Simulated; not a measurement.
# O8Re2Ag2, r2SCAN: a self-consistent calculation at fixed positions

Program: an electronic-structure code (development build), plane waves with its own PAW datasets. The cell is a crystal's, with a point defect. It was generated, and needn't be a real material. It carries a charge of -1 e.

## Input

Lengths are in Å, energies in eV and positions fractional. Keys for the starting density, mixing and convergence are left out.

```yaml
crystal:
  lattice:
    - [-0.007954, 5.315478, -0.011101]
    - [5.28359, -0.007954, -0.050496]
    - [2.693241, 2.665946, -5.829111]
  atoms:
    - { symbol: O, position: [0.375447, 0.131182, 0.753653] }
    - { symbol: Re, position: [0.626456, 0.871539, 0.250074] }
    - { symbol: Ag, position: [0.119475, 0.37791, 0.254892] }
    - { symbol: Ag, position: [0.873205, 0.624418, 0.746811] }
    - { symbol: O, position: [0.423376, 0.270981, 0.912328] }
    - { symbol: O, position: [0.768727, 0.653182, 0.420973] }
    - { symbol: O, position: [0.162336, 0.807758, 0.914548] }
    - { symbol: O, position: [0.307897, 0.922595, 0.415203] }
    - { symbol: O, position: [0.573589, 0.724077, 0.083489] }
    - { symbol: Re, position: [0.228892, 0.338631, 0.580635] }
    - { symbol: O, position: [0.839272, 0.188587, 0.084365] }
    - { symbol: O, position: [0.691714, 0.075943, 0.585163] }
kpoints:
  mp_grid: { grid: [4, 4, 3], shift: [0.5, 0.5, 0.0] }
magnetization:
  spin_polarized: false
scf:
  occupations: { method: gaussian, width: 0.0328 }
  lower_state_search: "off"
hamiltonian:
  pseudopotentials: { kind: paw }
  xc: r2scan
total_charge: -1
basis:
  ecutwfc: 500
```

## Result

- Free energy: -41485.0516 eV per cell, -3457.0876 eV per atom (its zero depends on the PAW datasets)
- Energy extrapolated to zero smearing: -41485.0484 eV per cell
- Valence electrons: 117
- k-points at the start of the run: 24
- Spin: not polarised

Electrons near each atom are the smooth valence density's integral over a sphere (radii in Å: O 0.95, Re 1.40, Ag 1.40). The spheres may overlap, only waves up to 11 Å⁻¹ are summed, and the values aren't ionic charges.

| Atom | Electrons |
|---|---|
| O 1 | 5.74 |
| Re 2 | 15.96 |
| Ag 3 | 17.99 |
| Ag 4 | 17.90 |
| O 5 | 5.45 |
| O 6 | 5.82 |
| O 7 | 5.44 |
| O 8 | 5.79 |
| O 9 | 5.78 |
| Re 10 | 14.11 |
| O 11 | 5.84 |
| O 12 | 5.43 |

Long-wave Fourier components of the smooth valence density, as the integral over the cell of the density times exp(-iG·r), in electrons:

| h k l | d, Å | Re | Im |
|---|---|---|---|
| 0 0 1 | 5.798 | -6.91 | -3.14 |
| 0 1 1 | 4.843 | 1.94 | -0.78 |
| 1 0 1 | 4.840 | -3.02 | 9.29 |
| 1 0 0 | 4.824 | 5.65 | -1.33 |
| 0 1 0 | 4.773 | -8.73 | -0.78 |
| 1 -1 0 | 3.753 | 3.56 | 8.17 |
| 1 1 1 | 3.741 | 2.92 | 0.92 |
| 1 1 2 | 3.167 | 39.6 | 3.48 |
| 1 -1 -1 | 3.166 | -42.3 | -4.43 |
| 0 1 2 | 3.148 | -0.39 | -3.18 |
| 1 -1 1 | 3.135 | 35.8 | -0.14 |
| 1 0 2 | 3.132 | -3.97 | -5.75 |
| 1 1 0 | 3.120 | -43.0 | 0.98 |
| 1 0 -1 | 3.120 | -0.72 | 0.73 |

This state isn't known to be the ground state.
